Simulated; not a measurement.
# Li2Mn4O8, r2SCAN: a self-consistent calculation at fixed positions

Program: an electronic-structure code (development build), plane waves with its own PAW datasets. The cell matches entry 1513988 of the Crystallography Open Database, at 1.024 times its volume per atom.

## Input

Lengths are in Å, energies in eV and positions fractional. Keys for the starting density, mixing and convergence are left out.

```yaml
crystal:
  lattice:
    - [0.0, 4.15072195, 4.15072195]
    - [4.15072195, 0.0, 4.15072195]
    - [4.15072195, 4.15072195, 0.0]
  atoms:
    - { symbol: Li, position: [0.0, 0.0, 0.0] }
    - { symbol: Li, position: [0.25, 0.25, 0.25] }
    - { symbol: Mn, position: [0.625, 0.625, 0.625] }
    - { symbol: Mn, position: [0.125, 0.625, 0.625] }
    - { symbol: Mn, position: [0.625, 0.625, 0.125] }
    - { symbol: Mn, position: [0.625, 0.125, 0.625] }
    - { symbol: O, position: [0.3876, 0.3876, 0.3876] }
    - { symbol: O, position: [0.4128, 0.8624, 0.8624] }
    - { symbol: O, position: [0.3876, 0.3876, 0.8372] }
    - { symbol: O, position: [0.8624, 0.4128, 0.8624] }
    - { symbol: O, position: [0.8372, 0.3876, 0.3876] }
    - { symbol: O, position: [0.8624, 0.8624, 0.8624] }
    - { symbol: O, position: [0.3876, 0.8372, 0.3876] }
    - { symbol: O, position: [0.8624, 0.8624, 0.4128] }
kpoints:
  mp_grid: { grid: [4, 4, 4], shift: [0.0, 0.0, 0.0] }
magnetization:
  spin_polarized: false
scf:
  occupations: { method: cold, width: 0.1807 }
  lower_state_search: "off"
hamiltonian:
  pseudopotentials: { kind: paw }
  xc: r2scan
basis:
  ecutwfc: 500
```

## Result

- Free energy: -20575.6049 eV per cell, -1469.6861 eV per atom (its zero depends on the PAW datasets)
- Energy extrapolated to zero smearing: -20575.5778 eV per cell
- Valence electrons: 114
- k-points at the start of the run: 8
- Spin: not polarised

Electrons near each atom are the smooth valence density's integral over a sphere (radii in Å: Li 1.40, Mn 1.40, O 0.95). The spheres may overlap, only waves up to 11 Å⁻¹ are summed, and the values aren't ionic charges.

| Atom | Electrons |
|---|---|
| Li 1 | 3.43 |
| Li 2 | 3.43 |
| Mn 3 | 15.27 |
| Mn 4 | 15.27 |
| Mn 5 | 15.27 |
| Mn 6 | 15.27 |
| O 7 | 5.69 |
| O 8 | 5.69 |
| O 9 | 5.69 |
| O 10 | 5.69 |
| O 11 | 5.69 |
| O 12 | 5.69 |
| O 13 | 5.69 |
| O 14 | 5.69 |

Long-wave Fourier components of the smooth valence density, as its integral over the cell times exp(-iG·r), in electrons:

| h k l | d, Å | Re | Im |
|---|---|---|---|
| 0 0 1 | 4.793 | -19.0 | 19.0 |
| 0 1 0 | 4.793 | -19.0 | 19.0 |
| 1 0 0 | 4.793 | -19.0 | 19.0 |
| 1 1 1 | 4.793 | -19.0 | -19.0 |
| 0 1 -1 | 2.935 | 4.61 | 0.00 |
| 1 0 -1 | 2.935 | 4.61 | 0.00 |
| 1 1 2 | 2.935 | 4.61 | 0.00 |
| 1 -1 0 | 2.935 | 4.61 | 0.00 |
| 1 2 1 | 2.935 | 4.61 | 0.00 |
| 2 1 1 | 2.935 | 4.61 | 0.00 |
| 0 1 2 | 2.503 | 13.6 | 13.6 |
| 0 2 1 | 2.503 | 13.6 | 13.6 |
| 1 0 2 | 2.503 | 13.6 | 13.6 |
| 1 1 -1 | 2.503 | 13.6 | -13.6 |

This state isn't known to be the ground state.
